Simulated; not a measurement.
# C6Sn8, r2SCAN: a self-consistent calculation at fixed positions

Program: an electronic-structure code (development build), plane waves with its own PAW datasets. The cell is a known structure type with other elements put in, then strained and with its atoms displaced. It was generated, and needn't be a real material.

## Input

Lengths are in Å, energies in eV and positions fractional. Keys for the starting density, mixing and convergence are left out.

```yaml
crystal:
  lattice:
    - [0.003768, 4.333388, 4.332513]
    - [4.342167, -0.005665, 4.341946]
    - [4.340494, 4.341147, -0.003992]
  atoms:
    - { symbol: C, position: [0.622165, 0.643574, 0.616056] }
    - { symbol: C, position: [0.131442, 0.600099, 0.64935] }
    - { symbol: C, position: [0.627353, 0.6295, 0.144418] }
    - { symbol: C, position: [0.629809, 0.128233, 0.619634] }
    - { symbol: Sn, position: [0.374111, 0.380362, 0.376798] }
    - { symbol: Sn, position: [0.385491, 0.869699, 0.876899] }
    - { symbol: Sn, position: [0.392173, 0.363316, 0.869581] }
    - { symbol: Sn, position: [0.895498, 0.389467, 0.865062] }
    - { symbol: Sn, position: [0.864237, 0.370219, 0.377815] }
    - { symbol: Sn, position: [0.886435, 0.855595, 0.868029] }
    - { symbol: Sn, position: [0.392399, 0.861052, 0.37491] }
    - { symbol: Sn, position: [0.88417, 0.845953, 0.408601] }
    - { symbol: C, position: [0.993984, 0.008458, 0.99724] }
    - { symbol: C, position: [0.245413, 0.224427, 0.272933] }
kpoints:
  mp_grid: { grid: [4, 4, 4], shift: [0.0, 0.0, 0.0] }
magnetization:
  spin_polarized: false
scf:
  occupations: { method: fermi_dirac }
  lower_state_search: "off"
hamiltonian:
  pseudopotentials: { kind: paw }
  xc: r2scan
basis:
  ecutwfc: 500
```

## Result

- Free energy: -49782.2976 eV per cell, -3555.8784 eV per atom (its zero depends on the PAW datasets)
- Energy extrapolated to zero smearing: -49782.2528 eV per cell
- Valence electrons: 136
- k-points at the start of the run: 36
- Spin: not polarised

Electrons near each atom are the smooth valence density's integral over a sphere (radii in Å: C 1.06, Sn 1.40). The spheres may overlap, only waves up to 11 Å⁻¹ are summed, and the values aren't ionic charges.

| Atom | Electrons |
|---|---|
| C 1 | 4.27 |
| C 2 | 4.43 |
| C 3 | 4.31 |
| C 4 | 4.26 |
| Sn 5 | 13.11 |
| Sn 6 | 13.08 |
| Sn 7 | 13.08 |
| Sn 8 | 13.26 |
| Sn 9 | 13.26 |
| Sn 10 | 13.20 |
| Sn 11 | 13.41 |
| Sn 12 | 13.15 |
| C 13 | 4.35 |
| C 14 | 4.53 |

Long-wave Fourier components of the smooth valence density, as its integral over the cell times exp(-iG·r), in electrons:

| h k l | d, Å | Re | Im |
|---|---|---|---|
| 0 1 0 | 5.017 | -4.54 | 4.43 |
| 0 0 1 | 5.015 | -4.65 | 4.26 |
| 1 1 1 | 5.009 | -5.69 | -4.58 |
| 1 0 0 | 5.003 | -1.95 | 2.06 |
| 1 0 1 | 4.340 | -0.43 | 0.78 |
| 0 1 1 | 4.339 | 0.11 | -0.23 |
| 1 1 0 | 4.339 | -3.53 | -0.41 |
| 0 1 -1 | 3.073 | 5.51 | -0.96 |
| 1 2 1 | 3.070 | 5.34 | 3.24 |
| 1 1 2 | 3.069 | 5.47 | 0.56 |
| 1 -1 0 | 3.068 | 4.72 | -1.52 |
| 1 0 -1 | 3.066 | 5.01 | -3.96 |
| 2 1 1 | 3.064 | 4.59 | -5.77 |
| 1 2 0 | 2.620 | 4.61 | 2.04 |

This state isn't known to be the ground state.
